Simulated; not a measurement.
# PIn, CAM-B3LYP: a self-consistent calculation at fixed positions

Program: an electronic-structure code (development build), plane waves with its own PAW datasets. The cell matches entry 1010146 of the Crystallography Open Database, at 1.006 times its volume per atom.

## Input

Lengths are in Å, energies in eV and positions fractional. Keys for the starting density, mixing and convergence are left out.

```yaml
crystal:
  lattice:
    - [0.0, 2.936861, 2.936861]
    - [2.936861, 0.0, 2.936861]
    - [2.936861, 2.936861, 0.0]
  atoms:
    - { symbol: P, position: [0.25, 0.25, 0.25] }
    - { symbol: In, position: [0.0, 0.0, 0.0] }
kpoints:
  mp_grid: { grid: [3, 3, 3], shift: [0, 0, 0] }
magnetization:
  spin_polarized: false
scf:
  occupations: { method: fermi_dirac }
hamiltonian:
  pseudopotentials: { kind: paw }
  xc: cam_b3lyp
basis:
  ecutwfc: 420
```

## Result

The hybrid ran on the mesh above. Its free energy and density were then corrected to a 5×5×5 mesh, by adding the change that a BLYP run showed between the two meshes.

- Free energy: -6378.7942 eV per cell, -3189.3971 eV per atom (its zero depends on the PAW datasets)
- Valence electrons: 18
- k-points at the start of the run: 4
- Spin: not polarised

Electrons near each atom are the smooth valence density's integral over a sphere (radii in Å: P 1.39, In 1.40). The spheres may overlap, only waves up to 11 Å⁻¹ are summed, and the values aren't ionic charges.

| Atom | Electrons |
|---|---|
| P 1 | 4.63 |
| In 2 | 11.57 |

Long-wave Fourier components of the smooth valence density, as its integral over the cell times exp(-iG·r), in electrons:

| h k l | d, Å | Re | Im |
|---|---|---|---|
| 0 0 1 | 3.391 | 8.33 | -2.35 |
| 0 1 0 | 3.391 | 8.33 | -2.35 |
| 1 0 0 | 3.391 | 8.33 | -2.35 |
| 1 1 1 | 3.391 | 8.33 | 2.35 |
| 0 1 1 | 2.937 | 5.68 | 0.00 |
| 1 0 1 | 2.937 | 5.68 | 0.00 |
| 1 1 0 | 2.937 | 5.68 | 0.00 |
| 0 1 -1 | 2.077 | 5.43 | 0.00 |
| 1 0 -1 | 2.077 | 5.43 | 0.00 |
| 1 1 2 | 2.077 | 5.43 | 0.00 |
| 1 2 1 | 2.077 | 5.43 | 0.00 |
| 1 -1 0 | 2.077 | 5.43 | 0.00 |
| 2 1 1 | 2.077 | 5.43 | 0.00 |
| 0 1 2 | 1.771 | 3.88 | -0.03 |

This state isn't known to be the ground state.
